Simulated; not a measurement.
# LaCu4P3, r2SCAN with spin-orbit coupling: a self-consistent calculation at fixed positions

Program: an electronic-structure code (development build), plane waves with its own PAW datasets. The cell is a known structure type with other elements put in, at an estimated volume. It was generated, and needn't be a real material.

## Input

Lengths are in Å, energies in eV and positions fractional. Keys for the starting density, mixing and convergence are left out.

```yaml
crystal:
  lattice:
    - [4.103566, 0.0, 0.0]
    - [0.0, 4.103566, 0.0]
    - [0.0, 0.0, 7.523322]
  atoms:
    - { symbol: La, position: [0.0, 0.0, 0.5] }
    - { symbol: Cu, position: [0.5, 0.0, 0.17411] }
    - { symbol: Cu, position: [0.0, 0.5, 0.17411] }
    - { symbol: Cu, position: [0.5, 0.0, 0.82589] }
    - { symbol: Cu, position: [0.0, 0.5, 0.82589] }
    - { symbol: P, position: [0.0, 0.0, 0.0] }
    - { symbol: P, position: [0.5, 0.5, 0.3508] }
    - { symbol: P, position: [0.5, 0.5, 0.6492] }
kpoints:
  mp_grid: { grid: [5, 5, 3], shift: [0.5, 0.5, 0.0] }
magnetization:
  noncollinear: true
  spin_orbit: true
scf:
  occupations: { method: fermi_dirac }
hamiltonian:
  pseudopotentials: { kind: paw_fr }
  xc: r2scan
basis:
  ecutwfc: 500
```

## Result

- Free energy: -35050.0809 eV per cell, -4381.2601 eV per atom (its zero depends on the PAW datasets)
- Energy extrapolated to zero smearing: -35050.0635 eV per cell
- Valence electrons: 102
- k-points at the start of the run: 12
- Spin: spinor wavefunctions, with every site's spin moment under 0.01 μB

Electrons near each atom are the smooth valence density's integral over a sphere (radii in Å: La 1.40, Cu 1.40, P 1.39). The spheres may overlap, only waves up to 11 Å⁻¹ are summed, and the values aren't ionic charges.

| Atom | Electrons |
|---|---|
| La 1 | 8.32 |
| Cu 2 | 18.66 |
| Cu 3 | 18.66 |
| Cu 4 | 18.66 |
| Cu 5 | 18.66 |
| P 6 | 4.80 |
| P 7 | 4.83 |
| P 8 | 4.83 |

Long-wave Fourier components of the smooth valence density, as its integral over the cell times exp(-iG·r), in electrons:

| h k l | d, Å | Re | Im |
|---|---|---|---|
| 0 0 1 | 7.523 | 23.4 | 0.00 |
| 0 1 0 | 4.104 | 3.22 | 0.00 |
| 1 0 0 | 4.104 | 3.22 | 0.00 |
| 0 0 2 | 3.762 | -30.2 | 0.00 |
| 0 1 1 | 3.603 | 0.18 | 0.00 |
| 0 1 -1 | 3.603 | 0.18 | 0.00 |
| 1 0 1 | 3.603 | 0.18 | 0.00 |
| 1 0 -1 | 3.603 | 0.18 | 0.00 |
| 1 1 0 | 2.902 | -48.9 | 0.00 |
| 1 -1 0 | 2.902 | -48.9 | 0.00 |
| 0 1 2 | 2.773 | 5.75 | 0.00 |
| 0 1 -2 | 2.773 | 5.75 | 0.00 |
| 1 0 2 | 2.773 | 5.75 | 0.00 |
| 1 0 -2 | 2.773 | 5.75 | 0.00 |

This state isn't known to be the ground state.
